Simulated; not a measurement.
# Te2NiMn2O10, PBE: a self-consistent calculation at fixed positions

Program: an electronic-structure code (development build), plane waves with its own PAW datasets. The cell is a known structure type with other elements put in, at an estimated volume. It was generated, and needn't be a real material.

## Input

Lengths are in Å, energies in eV and positions fractional. Keys for the starting density, mixing and convergence are left out.

```yaml
crystal:
  lattice:
    - [4.740447, 0.0, 0.0]
    - [1.945885, 5.992725, 0.0]
    - [2.273252, -0.10222, 6.075997]
  atoms:
    - { symbol: Te, position: [0.28022, 0.9095, 0.22439] }
    - { symbol: Te, position: [0.71978, 0.0905, 0.77561] }
    - { symbol: Ni, position: [0.0, 0.5, 0.0] }
    - { symbol: Mn, position: [0.3566, 0.39027, 0.36931] }
    - { symbol: Mn, position: [0.6434, 0.60973, 0.63069] }
    - { symbol: O, position: [0.3976, 0.6785, 0.4266] }
    - { symbol: O, position: [0.6024, 0.3215, 0.5734] }
    - { symbol: O, position: [0.7021, 0.8269, 0.0383] }
    - { symbol: O, position: [0.2979, 0.1731, 0.9617] }
    - { symbol: O, position: [0.2849, 0.1152, 0.4111] }
    - { symbol: O, position: [0.7151, 0.8848, 0.5889] }
    - { symbol: O, position: [0.6536, 0.3494, 0.1404] }
    - { symbol: O, position: [0.3464, 0.6506, 0.8596] }
    - { symbol: O, position: [0.0397, 0.5282, 0.2934] }
    - { symbol: O, position: [0.9603, 0.4718, 0.7066] }
kpoints:
  mp_grid: { grid: [4, 3, 3], shift: [0.5, 0.5, 0.0] }
magnetization:
  spin_polarized: false
scf:
  occupations: { method: fermi_dirac }
  lower_state_search: "off"
hamiltonian:
  pseudopotentials: { kind: paw }
  xc: pbe
basis:
  ecutwfc: 420
```

## Result

- Free energy: -33262.6054 eV per cell, -2217.5070 eV per atom (its zero depends on the PAW datasets)
- Energy extrapolated to zero smearing: -33262.4378 eV per cell
- Valence electrons: 140
- k-points at the start of the run: 18
- Spin: not polarised

Electrons near each atom are the smooth valence density's integral over a sphere (radii in Å: Te 1.40, Ni 1.38, Mn 1.40, O 0.95). The spheres may overlap, only waves up to 11 Å⁻¹ are summed, and the values aren't ionic charges.

| Atom | Electrons |
|---|---|
| Te 1 | 14.70 |
| Te 2 | 14.70 |
| Ni 3 | 17.73 |
| Mn 4 | 16.71 |
| Mn 5 | 16.71 |
| O 6 | 5.76 |
| O 7 | 5.76 |
| O 8 | 5.75 |
| O 9 | 5.75 |
| O 10 | 5.77 |
| O 11 | 5.77 |
| O 12 | 5.68 |
| O 13 | 5.68 |
| O 14 | 5.67 |
| O 15 | 5.67 |

Long-wave Fourier components of the smooth valence density, as its integral over the cell times exp(-iG·r), in electrons:

| h k l | d, Å | Re | Im |
|---|---|---|---|
| 0 0 1 | 6.076 | -1.94 | 0.00 |
| 0 1 0 | 5.992 | -23.2 | 0.00 |
| 0 1 -1 | 4.303 | 2.39 | 0.00 |
| 1 0 0 | 4.241 | -13.4 | 0.00 |
| 0 1 1 | 4.231 | 0.65 | 0.00 |
| 1 0 1 | 4.213 | -13.2 | 0.00 |
| 1 1 0 | 4.077 | -15.5 | 0.00 |
| 1 1 1 | 4.023 | -19.5 | 0.00 |
| 1 -1 1 | 3.063 | -39.6 | 0.00 |
| 1 -1 0 | 3.060 | -9.04 | 0.00 |
| 0 0 2 | 3.038 | 2.27 | 0.00 |
| 1 0 -1 | 3.028 | 52.8 | 0.00 |
| 1 0 2 | 2.998 | 38.1 | 0.00 |
| 0 2 0 | 2.996 | 21.0 | 0.00 |

This state isn't known to be the ground state.
